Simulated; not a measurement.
# SiSrP2O8, r2SCAN: a self-consistent calculation at fixed positions

Program: an electronic-structure code (development build), plane waves with its own PAW datasets. The cell is a known structure type with other elements put in, then strained and with its atoms displaced. It was generated, and needn't be a real material.

## Input

Lengths are in Å, energies in eV and positions fractional. Keys for the starting density, mixing and convergence are left out.

```yaml
crystal:
  lattice:
    - [3.929942, 2.599379, 0.017052]
    - [3.916231, -2.578107, -0.013597]
    - [0.516603, -0.042929, -7.467746]
  atoms:
    - { symbol: Si, position: [0.035095, 0.987733, 0.997917] }
    - { symbol: Sr, position: [0.996993, 0.986137, 0.501663] }
    - { symbol: P, position: [0.380671, 0.364796, 0.782096] }
    - { symbol: P, position: [0.634101, 0.621002, 0.209068] }
    - { symbol: O, position: [0.26596, 0.204132, 0.952486] }
    - { symbol: O, position: [0.758144, 0.741238, 0.068043] }
    - { symbol: O, position: [0.291589, 0.327933, 0.59023] }
    - { symbol: O, position: [0.667857, 0.687209, 0.388224] }
    - { symbol: O, position: [0.711554, 0.211909, 0.825669] }
    - { symbol: O, position: [0.774641, 0.254318, 0.188175] }
    - { symbol: O, position: [0.285382, 0.772283, 0.177336] }
    - { symbol: O, position: [0.241853, 0.739924, 0.818722] }
kpoints:
  mp_grid: { grid: [4, 4, 3], shift: [0.5, 0.5, 0.0] }
magnetization:
  spin_polarized: false
scf:
  occupations: { method: gaussian, width: 0.0917 }
  lower_state_search: "off"
hamiltonian:
  pseudopotentials: { kind: paw }
  xc: r2scan
basis:
  ecutwfc: 500
```

## Result

- Free energy: -10270.9368 eV per cell, -855.9114 eV per atom (its zero depends on the PAW datasets)
- Energy extrapolated to zero smearing: -10270.9368 eV per cell
- Valence electrons: 72
- k-points at the start of the run: 24
- Spin: not polarised

Electrons near each atom are the smooth valence density's integral over a sphere (radii in Å: Si 1.40, Sr 1.40, P 1.39, O 0.95). The spheres may overlap, only waves up to 11 Å⁻¹ are summed, and the values aren't ionic charges.

| Atom | Electrons |
|---|---|
| Si 1 | 4.72 |
| Sr 2 | 7.93 |
| P 3 | 9.04 |
| P 4 | 11.13 |
| O 5 | 5.94 |
| O 6 | 6.13 |
| O 7 | 5.85 |
| O 8 | 6.04 |
| O 9 | 6.02 |
| O 10 | 5.90 |
| O 11 | 6.03 |
| O 12 | 5.90 |

Long-wave Fourier components of the smooth valence density, as its integral over the cell times exp(-iG·r), in electrons:

| h k l | d, Å | Re | Im |
|---|---|---|---|
| 0 0 1 | 7.468 | 7.76 | -1.44 |
| 1 0 0 | 4.330 | -1.21 | -0.58 |
| 0 1 0 | 4.306 | 2.64 | 1.13 |
| 1 1 0 | 3.914 | 9.49 | -1.02 |
| 0 1 1 | 3.809 | 12.0 | 1.00 |
| 1 0 1 | 3.793 | 9.69 | 0.15 |
| 0 0 2 | 3.734 | 0.74 | -0.51 |
| 1 0 -1 | 3.701 | -15.5 | 0.05 |
| 0 1 -1 | 3.656 | -11.3 | -1.03 |
| 1 1 1 | 3.569 | -13.2 | -1.06 |
| 1 1 -1 | 3.373 | 12.2 | -1.86 |
| 0 1 2 | 2.890 | 5.12 | 0.53 |
| 1 0 2 | 2.868 | 4.56 | -4.11 |
| 1 1 2 | 2.799 | -12.1 | 1.52 |

This state isn't known to be the ground state.
